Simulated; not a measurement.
# Ir4C4Pr4, a composed functional: a self-consistent calculation at fixed positions

Program: an electronic-structure code (development build), plane waves with its own PAW datasets. The cell is a known structure type with other elements put in, then strained and with its atoms displaced. It was generated, and needn't be a real material.

## Input

Lengths are in Å, energies in eV and positions fractional. Keys for the starting density, mixing and convergence are left out.

```yaml
crystal:
  lattice:
    - [6.843495, -0.086555, -0.039675]
    - [-0.049895, 3.955503, 0.011353]
    - [-0.047804, 0.02373, 8.320293]
  atoms:
    - { symbol: Ir, position: [0.254637, 0.256249, 0.394203] }
    - { symbol: Ir, position: [0.263499, 0.744222, 0.852705] }
    - { symbol: Ir, position: [0.767253, 0.283576, 0.136257] }
    - { symbol: Ir, position: [0.762902, 0.740385, 0.634045] }
    - { symbol: C, position: [0.143012, 0.240026, 0.070133] }
    - { symbol: C, position: [0.364379, 0.752953, 0.553676] }
    - { symbol: C, position: [0.616625, 0.303096, 0.426416] }
    - { symbol: C, position: [0.84543, 0.753092, 0.904102] }
    - { symbol: Pr, position: [0.028327, 0.217724, 0.692593] }
    - { symbol: Pr, position: [0.432954, 0.770708, 0.199686] }
    - { symbol: Pr, position: [0.550671, 0.245126, 0.814527] }
    - { symbol: Pr, position: [0.941089, 0.738106, 0.319679] }
kpoints:
  mp_grid: { grid: [3, 5, 2], shift: [0.5, 0.5, 0.5] }
magnetization:
  spin_polarized: false
scf:
  occupations: { method: fermi_dirac, width: 0.0132 }
  lower_state_search: "off"
hamiltonian:
  pseudopotentials: { kind: paw }
  xc:
    exchange: { pbe: { weight: 1.0, kappa: 0.604, mu: 0.263 } }
    correlation: { pbe: { weight: 1.0, beta: 0.0772 } }
basis:
  ecutwfc: 420
```

## Result

- Free energy: -76792.4116 eV per cell, -6399.3676 eV per atom (its zero depends on the PAW datasets)
- Energy extrapolated to zero smearing: -76792.4040 eV per cell
- Valence electrons: 136
- k-points at the start of the run: 15
- Spin: not polarised

Electrons near each atom are the smooth valence density's integral over a sphere (radii in Å: Ir 1.40, C 1.06, Pr 1.40). The spheres may overlap, only waves up to 11 Å⁻¹ are summed, and the values aren't ionic charges.

| Atom | Electrons |
|---|---|
| Ir 1 | 15.88 |
| Ir 2 | 15.86 |
| Ir 3 | 15.83 |
| Ir 4 | 16.01 |
| C 5 | 3.15 |
| C 6 | 3.20 |
| C 7 | 3.20 |
| C 8 | 3.26 |
| Pr 9 | 10.64 |
| Pr 10 | 10.47 |
| Pr 11 | 10.55 |
| Pr 12 | 10.60 |

Long-wave Fourier components of the smooth valence density, as its integral over the cell times exp(-iG·r), in electrons:

| h k l | d, Å | Re | Im |
|---|---|---|---|
| 0 0 1 | 8.320 | -4.30 | 2.80 |
| 1 0 0 | 6.841 | 1.02 | 0.73 |
| 1 0 -1 | 5.314 | -5.88 | 1.62 |
| 1 0 1 | 5.255 | -5.72 | 2.09 |
| 0 0 2 | 4.160 | -20.0 | 2.36 |
| 0 1 0 | 3.954 | -2.68 | 0.49 |
| 0 1 1 | 3.579 | -12.7 | 2.19 |
| 1 0 -2 | 3.573 | -33.4 | 0.96 |
| 0 1 -1 | 3.564 | 12.7 | -3.39 |
| 1 0 2 | 3.537 | 31.9 | -7.81 |
| 1 -1 0 | 3.462 | 0.02 | -2.72 |
| 2 0 0 | 3.421 | -24.9 | 9.84 |
| 1 1 0 | 3.387 | 0.67 | -4.40 |
| 1 -1 -1 | 3.208 | -24.5 | -1.16 |

This state isn't known to be the ground state.
